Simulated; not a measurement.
# Sc3GeC4, a composed functional: a self-consistent calculation at fixed positions

Program: an electronic-structure code (development build), plane waves with its own PAW datasets. The cell is a crystal's, with a point defect. It was generated, and needn't be a real material.

## Input

Lengths are in Å, energies in eV and positions fractional. Keys for the starting density, mixing and convergence are left out.

```yaml
crystal:
  lattice:
    - [0.003655, 4.679506, 0.043396]
    - [3.466918, 0.002696, 0.061768]
    - [1.619764, 2.28124, -6.279606]
  atoms:
    - { symbol: Sc, position: [0.498196, 0.007298, 0.017525] }
    - { symbol: Sc, position: [0.215164, 0.161815, 0.62008] }
    - { symbol: Sc, position: [0.81289, 0.749993, 0.401163] }
    - { symbol: Ge, position: [0.998439, 0.488832, 0.01264] }
    - { symbol: C, position: [0.502806, 0.400778, 0.22454] }
    - { symbol: C, position: [0.212535, 0.353013, 0.2623] }
    - { symbol: C, position: [0.483884, 0.59062, 0.759224] }
    - { symbol: C, position: [0.787039, 0.614832, 0.739139] }
kpoints:
  mp_grid: { grid: [3, 3, 2], shift: [0, 0, 0] }
magnetization:
  spin_polarized: false
scf:
  occupations: { method: fermi_dirac, width: 0.0212 }
hamiltonian:
  pseudopotentials: { kind: paw }
  xc: { preset: r2scan0, exx: 0.213 }
basis:
  ecutwfc: 500
```

## Result

The hybrid ran on the mesh above. Its free energy and density were then corrected to a 4×5×3 mesh, by adding the change that an r2SCAN run showed between the two meshes.

- Free energy: -11728.4535 eV per cell, -1466.0567 eV per atom (its zero depends on the PAW datasets)
- Valence electrons: 63
- k-points at the start of the run: 10
- Spin: not polarised

Electrons near each atom are the smooth valence density's integral over a sphere (radii in Å: Sc 1.40, Ge 1.40, C 1.06). The spheres may overlap, only waves up to 11 Å⁻¹ are summed, and the values aren't ionic charges.

| Atom | Electrons |
|---|---|
| Sc 1 | 9.84 |
| Sc 2 | 9.51 |
| Sc 3 | 9.63 |
| Ge 4 | 13.09 |
| C 5 | 4.37 |
| C 6 | 4.34 |
| C 7 | 4.17 |
| C 8 | 4.12 |

Long-wave Fourier components of the smooth valence density, as its integral over the cell times exp(-iG·r), in electrons:

| h k l | d, Å | Re | Im |
|---|---|---|---|
| 0 0 1 | 6.328 | 7.72 | -1.01 |
| 1 0 0 | 4.415 | 3.46 | -0.65 |
| 1 0 1 | 4.362 | 2.82 | -0.92 |
| 0 1 0 | 3.373 | -7.63 | -0.50 |
| 0 1 1 | 3.312 | -4.87 | -0.44 |
| 0 0 2 | 3.164 | 8.90 | -3.87 |
| 1 0 -1 | 3.163 | -3.81 | 0.31 |
| 1 0 2 | 3.104 | -3.15 | 3.16 |
| 1 1 1 | 2.786 | 1.55 | 2.85 |
| 1 -1 0 | 2.783 | 1.84 | -4.20 |
| 0 1 -1 | 2.726 | -6.68 | -3.96 |
| 0 1 2 | 2.632 | -7.28 | -1.46 |
| 1 1 0 | 2.588 | -23.3 | -2.32 |
| 1 -1 1 | 2.565 | -21.0 | 4.55 |

This state isn't known to be the ground state.
